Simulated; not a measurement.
# In6N4Ge3, PBE: a self-consistent calculation at fixed positions

Program: an electronic-structure code (development build), plane waves with its own PAW datasets. The cell is a crystal's, with a point defect. It was generated, and needn't be a real material.

## Input

Lengths are in Å, energies in eV and positions fractional. Keys for the starting density, mixing and convergence are left out.

```yaml
crystal:
  lattice:
    - [8.945766, 0.024598, -0.046311]
    - [0.010348, 3.773014, 0.007177]
    - [-3.810469, 0.00612, 8.475325]
  atoms:
    - { symbol: In, position: [0.025239, 0.251146, 0.172436] }
    - { symbol: In, position: [0.975605, 0.752976, 0.824007] }
    - { symbol: "N", position: [0.068982, 0.233489, 0.672943] }
    - { symbol: "N", position: [0.92817, 0.751897, 0.324233] }
    - { symbol: "N", position: [0.185776, 0.252935, 0.003704] }
    - { symbol: "N", position: [0.812834, 0.760451, 0.995561] }
    - { symbol: Ge, position: [0.242819, 0.251222, 0.849774] }
    - { symbol: Ge, position: [0.421943, 0.242988, 0.448915] }
    - { symbol: Ge, position: [0.576833, 0.733914, 0.548811] }
    - { symbol: In, position: [0.613606, 0.254421, 0.855704] }
    - { symbol: In, position: [0.383603, 0.752549, 0.1435] }
    - { symbol: In, position: [0.80422, 0.266238, 0.441157] }
    - { symbol: In, position: [0.192997, 0.737754, 0.55293] }
kpoints:
  mp_grid: { grid: [3, 5, 2], shift: [0.0, 0.5, 0.0] }
magnetization:
  spin_polarized: false
scf:
  occupations: { method: fermi_dirac }
  lower_state_search: "off"
hamiltonian:
  pseudopotentials: { kind: paw }
  xc: pbe
basis:
  ecutwfc: 420
```

## Result

- Free energy: -47997.9754 eV per cell, -3692.1520 eV per atom (its zero depends on the PAW datasets)
- Energy extrapolated to zero smearing: -47997.8783 eV per cell
- Valence electrons: 140
- k-points at the start of the run: 16
- Spin: not polarised

Electrons near each atom are the smooth valence density's integral over a sphere (radii in Å: In 1.40, N 1.02, Ge 1.40). The spheres may overlap, only waves up to 11 Å⁻¹ are summed, and the values aren't ionic charges.

| Atom | Electrons |
|---|---|
| In 1 | 11.16 |
| In 2 | 11.25 |
| N 3 | 4.82 |
| N 4 | 4.39 |
| N 5 | 4.88 |
| N 6 | 4.40 |
| Ge 7 | 14.12 |
| Ge 8 | 13.01 |
| Ge 9 | 12.99 |
| In 10 | 11.21 |
| In 11 | 11.31 |
| In 12 | 11.23 |
| In 13 | 11.28 |

Long-wave Fourier components of the smooth valence density, as its integral over the cell times exp(-iG·r), in electrons:

| h k l | d, Å | Re | Im |
|---|---|---|---|
| 0 0 1 | 8.455 | -8.92 | 10.1 |
| 1 0 0 | 8.140 | 3.44 | -13.2 |
| 1 0 -1 | 7.664 | 11.9 | -8.11 |
| 1 0 1 | 4.931 | 15.7 | -6.50 |
| 1 0 -2 | 4.616 | -7.31 | 3.14 |
| 2 0 -1 | 4.461 | -29.9 | 8.10 |
| 0 0 2 | 4.228 | 17.3 | 11.2 |
| 2 0 0 | 4.070 | 6.78 | -1.02 |
| 2 0 -2 | 3.832 | -6.67 | 10.3 |
| 0 1 0 | 3.773 | -1.66 | -10.7 |
| 0 1 1 | 3.450 | 2.92 | -6.52 |
| 0 1 -1 | 3.441 | 0.84 | -6.06 |
| 1 1 0 | 3.432 | -5.51 | -1.20 |
| 1 -1 0 | 3.414 | 6.82 | -0.55 |

This state isn't known to be the ground state.
